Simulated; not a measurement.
# Ni2O2, r2SCAN: a self-consistent calculation at fixed positions

Program: an electronic-structure code (development build), plane waves with its own PAW datasets. The cell is a known structure type with other elements put in, at an estimated volume. It was generated, and needn't be a real material.

## Input

Lengths are in Å, energies in eV and positions fractional. Keys for the starting density, mixing and convergence are left out.

```yaml
crystal:
  lattice:
    - [2.513383, 1.519316, 0.0]
    - [2.513383, -1.519316, 0.0]
    - [1.43848, 0.0, -4.562272]
  atoms:
    - { symbol: Ni, position: [0.5, 0.0, 0.0] }
    - { symbol: Ni, position: [0.0, 0.5, 0.5] }
    - { symbol: O, position: [0.035, 0.965, 0.75] }
    - { symbol: O, position: [0.965, 0.035, 0.25] }
kpoints:
  mp_grid: { grid: [7, 7, 4], shift: [0.0, 0.0, 0.0] }
magnetization:
  spin_polarized: false
scf:
  occupations: { method: fermi_dirac, width: 0.0425 }
  lower_state_search: "off"
hamiltonian:
  pseudopotentials: { kind: paw }
  xc: r2scan
basis:
  ecutwfc: 500
```

## Result

- Free energy: -12824.3621 eV per cell, -3206.0905 eV per atom (its zero depends on the PAW datasets)
- Energy extrapolated to zero smearing: -12824.3594 eV per cell
- Valence electrons: 48
- k-points at the start of the run: 60
- Spin: not polarised

Electrons near each atom are the smooth valence density's integral over a sphere (radii in Å: Ni 1.38, O 0.95). The spheres may overlap, only waves up to 11 Å⁻¹ are summed, and the values aren't ionic charges.

| Atom | Electrons |
|---|---|
| Ni 1 | 18.98 |
| Ni 2 | 18.98 |
| O 3 | 5.93 |
| O 4 | 5.93 |

Long-wave Fourier components of the smooth valence density, as its integral over the cell times exp(-iG·r), in electrons:

| h k l | d, Å | Re | Im |
|---|---|---|---|
| 0 1 0 | 2.567 | 7.61 | 0.00 |
| 1 0 0 | 2.567 | 7.61 | 0.00 |
| 0 1 1 | 2.409 | 22.4 | 0.00 |
| 1 0 1 | 2.409 | -22.4 | 0.00 |
| 1 1 0 | 2.397 | -16.5 | 0.00 |
| 0 0 2 | 2.281 | 16.2 | 0.00 |
| 0 1 -1 | 2.097 | 23.3 | 0.00 |
| 1 0 -1 | 2.097 | -23.3 | 0.00 |
| 1 1 2 | 1.976 | -27.0 | 0.00 |
| 0 1 2 | 1.860 | -5.33 | 0.00 |
| 1 0 2 | 1.860 | -5.33 | 0.00 |
| 0 1 -2 | 1.583 | -4.12 | 0.00 |
| 1 0 -2 | 1.583 | -4.12 | 0.00 |
| 1 -1 0 | 1.519 | -12.4 | 0.00 |

This state isn't known to be the ground state.
